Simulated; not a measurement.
# Bi2Nb2Cd2, PBE: a self-consistent calculation at fixed positions

Program: an electronic-structure code (development build), plane waves with its own PAW datasets. The cell is a known structure type with other elements put in, then strained and with its atoms displaced. It was generated, and needn't be a real material.

## Input

Lengths are in Å, energies in eV and positions fractional. Keys for the starting density, mixing and convergence are left out.

```yaml
crystal:
  lattice:
    - [3.992857, 0.0059, -0.070661]
    - [0.0059, 3.992534, 0.049331]
    - [-0.149507, 0.104377, 8.227237]
  atoms:
    - { symbol: Bi, position: [0.992636, 0.005409, 0.002738] }
    - { symbol: Bi, position: [0.493063, 0.480139, 0.986168] }
    - { symbol: Nb, position: [0.002335, 0.489746, 0.285619] }
    - { symbol: Nb, position: [0.477694, 0.02712, 0.713219] }
    - { symbol: Cd, position: [0.975719, 0.52023, 0.637952] }
    - { symbol: Cd, position: [0.518866, 0.996167, 0.381521] }
kpoints:
  mp_grid: { grid: [5, 5, 3], shift: [0.5, 0.5, 0.5] }
magnetization:
  spin_polarized: false
scf:
  occupations: { method: fermi_dirac, width: 0.0594 }
  lower_state_search: "off"
hamiltonian:
  pseudopotentials: { kind: paw }
  xc: pbe
basis:
  ecutwfc: 420
```

## Result

- Free energy: -50401.1777 eV per cell, -8400.1963 eV per atom (its zero depends on the PAW datasets)
- Energy extrapolated to zero smearing: -50401.1401 eV per cell
- Valence electrons: 96
- k-points at the start of the run: 38
- Spin: not polarised

Electrons near each atom are the smooth valence density's integral over a sphere (radii in Å: Bi 1.40, Nb 1.40, Cd 1.40). The spheres may overlap, only waves up to 11 Å⁻¹ are summed, and the values aren't ionic charges.

| Atom | Electrons |
|---|---|
| Bi 1 | 13.17 |
| Bi 2 | 13.18 |
| Nb 3 | 11.17 |
| Nb 4 | 11.28 |
| Cd 5 | 18.92 |
| Cd 6 | 18.91 |

Long-wave Fourier components of the smooth valence density, as its integral over the cell times exp(-iG·r), in electrons:

| h k l | d, Å | Re | Im |
|---|---|---|---|
| 0 0 1 | 8.221 | -4.32 | 2.52 |
| 0 0 2 | 4.111 | 3.10 | 1.46 |
| 0 1 0 | 3.992 | 0.11 | -1.28 |
| 1 0 0 | 3.991 | -0.02 | 2.94 |
| 1 0 -1 | 3.642 | 0.94 | -7.18 |
| 0 1 1 | 3.627 | -1.61 | -9.39 |
| 0 1 -1 | 3.556 | -1.05 | 4.35 |
| 1 0 1 | 3.541 | 1.91 | 2.35 |
| 1 0 -2 | 2.916 | -3.29 | 22.6 |
| 0 1 2 | 2.900 | 4.64 | 18.8 |
| 0 1 -2 | 2.828 | 2.22 | -18.7 |
| 1 1 0 | 2.827 | -23.5 | 2.10 |
| 1 -1 0 | 2.817 | -22.5 | -3.14 |
| 1 0 2 | 2.813 | -2.94 | -20.7 |

This state isn't known to be the ground state.
